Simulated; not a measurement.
# Al2P2Zr3In, a composed functional: a self-consistent calculation at fixed positions

Program: an electronic-structure code (development build), plane waves with its own PAW datasets. The cell is a stack of two films. It was generated, and needn't be a real material.

## Input

Lengths are in Å, energies in eV and positions fractional. Keys for the starting density, mixing and convergence are left out.

```yaml
crystal:
  lattice:
    - [4.943939, 0.078899, 0.140405]
    - [0.066222, 4.242376, -0.013901]
    - [0.254756, -0.030051, 9.147574]
  atoms:
    - { symbol: Al, position: [0.335779, 0.046693, 0.089758] }
    - { symbol: Al, position: [0.6968, 0.5713, 0.318614] }
    - { symbol: P, position: [0.428371, 0.600866, 0.128362] }
    - { symbol: P, position: [0.995445, 0.153635, 0.341123] }
    - { symbol: Zr, position: [0.5236, 0.585673, 0.566035] }
    - { symbol: Zr, position: [0.996468, 0.50778, 0.804275] }
    - { symbol: Zr, position: [0.53498, 0.107448, 0.796741] }
    - { symbol: In, position: [0.998173, 0.057908, 0.589152] }
kpoints:
  mp_grid: { grid: [4, 4, 2], shift: [0.5, 0.0, 0.0] }
magnetization:
  spin_polarized: false
scf:
  occupations: { method: gaussian, width: 0.0922 }
  lower_state_search: "off"
hamiltonian:
  pseudopotentials: { kind: paw }
  xc: { exchange: { rpbe: 0.62, pbe: 0.38 }, correlation: pbe }
basis:
  ecutwfc: 420
```

## Result

- Free energy: -20756.4161 eV per cell, -2594.5520 eV per atom (its zero depends on the PAW datasets)
- Energy extrapolated to zero smearing: -20756.4051 eV per cell
- Valence electrons: 65
- k-points at the start of the run: 16
- Spin: not polarised

Electrons near each atom are the smooth valence density's integral over a sphere (radii in Å: Al 1.40, P 1.39, Zr 1.40, In 1.40). The spheres may overlap, only waves up to 11 Å⁻¹ are summed, and the values aren't ionic charges.

| Atom | Electrons |
|---|---|
| Al 1 | 2.43 |
| Al 2 | 2.44 |
| P 3 | 4.79 |
| P 4 | 4.55 |
| Zr 5 | 10.13 |
| Zr 6 | 9.99 |
| Zr 7 | 10.12 |
| In 8 | 11.81 |

Long-wave Fourier components of the smooth valence density, as its integral over the cell times exp(-iG·r), in electrons:

| h k l | d, Å | Re | Im |
|---|---|---|---|
| 0 0 1 | 9.136 | -11.7 | 21.1 |
| 1 0 0 | 4.936 | 0.61 | 2.37 |
| 0 0 2 | 4.568 | -5.67 | -5.85 |
| 1 0 1 | 4.449 | -7.38 | -1.17 |
| 1 0 -1 | 4.244 | -1.57 | -5.23 |
| 0 1 0 | 4.241 | -0.33 | -4.49 |
| 0 1 -1 | 3.858 | -7.05 | -1.24 |
| 0 1 1 | 3.835 | 0.92 | 0.98 |
| 1 0 2 | 3.451 | -3.82 | 0.94 |
| 1 1 0 | 3.268 | 5.07 | -5.11 |
| 1 0 -2 | 3.262 | 0.65 | -3.21 |
| 1 -1 0 | 3.167 | 3.71 | 4.62 |
| 0 1 -2 | 3.120 | -3.47 | 6.36 |
| 1 1 1 | 3.108 | -17.2 | 1.97 |

This state isn't known to be the ground state.
